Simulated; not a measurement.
# Y2Ge2Ti2, r2SCAN: a self-consistent calculation at fixed positions

Program: an electronic-structure code (development build), plane waves with its own PAW datasets. The cell matches entry 1521601 of the Crystallography Open Database, at 0.997 times its volume per atom.

## Input

Lengths are in Å, energies in eV and positions fractional. Keys for the starting density, mixing and convergence are left out.

```yaml
crystal:
  lattice:
    - [4.04483, 0.0, 0.0]
    - [0.0, 4.04483, 0.0]
    - [0.0, 0.0, 7.622142]
  atoms:
    - { symbol: "Y", position: [0.25, 0.25, 0.658] }
    - { symbol: "Y", position: [0.75, 0.75, 0.342] }
    - { symbol: Ge, position: [0.25, 0.25, 0.257] }
    - { symbol: Ge, position: [0.75, 0.75, 0.743] }
    - { symbol: Ti, position: [0.75, 0.25, 0.0] }
    - { symbol: Ti, position: [0.25, 0.75, 0.0] }
kpoints:
  mp_grid: { grid: [5, 5, 3], shift: [0.0, 0.0, 0.0] }
magnetization:
  spin_polarized: false
scf:
  occupations: { method: tetrahedron }
  lower_state_search: "off"
hamiltonian:
  pseudopotentials: { kind: paw }
  xc: r2scan
basis:
  ecutwfc: 500
```

## Result

- Free energy: -21338.6384 eV per cell, -3556.4397 eV per atom (its zero depends on the PAW datasets)
- Valence electrons: 74
- k-points at the start of the run: 12
- Spin: not polarised

Electrons near each atom are the smooth valence density's integral over a sphere (radii in Å: Y 1.40, Ge 1.40, Ti 1.40). The spheres may overlap, only waves up to 11 Å⁻¹ are summed, and the values aren't ionic charges.

| Atom | Electrons |
|---|---|
| Y 1 | 8.86 |
| Y 2 | 8.86 |
| Ge 3 | 13.21 |
| Ge 4 | 13.21 |
| Ti 5 | 10.80 |
| Ti 6 | 10.80 |

Long-wave Fourier components of the smooth valence density, as its integral over the cell times exp(-iG·r), in electrons:

| h k l | d, Å | Re | Im |
|---|---|---|---|
| 0 0 1 | 7.622 | 10.4 | 0.00 |
| 0 0 2 | 3.811 | -10.2 | 0.00 |
| 0 1 1 | 3.573 | -10.8 | 0.00 |
| 0 1 -1 | 3.573 | 10.8 | 0.00 |
| 1 0 1 | 3.573 | -10.8 | 0.00 |
| 1 0 -1 | 3.573 | 10.8 | 0.00 |
| 1 1 0 | 2.860 | -15.0 | 0.00 |
| 1 -1 0 | 2.860 | 15.0 | 0.00 |
| 0 1 2 | 2.774 | -6.89 | 0.00 |
| 0 1 -2 | 2.774 | 6.89 | 0.00 |
| 1 0 2 | 2.774 | -6.89 | 0.00 |
| 1 0 -2 | 2.774 | 6.89 | 0.00 |
| 1 1 1 | 2.678 | 18.9 | 0.00 |
| 1 1 -1 | 2.678 | 18.9 | 0.00 |

This state isn't known to be the ground state.
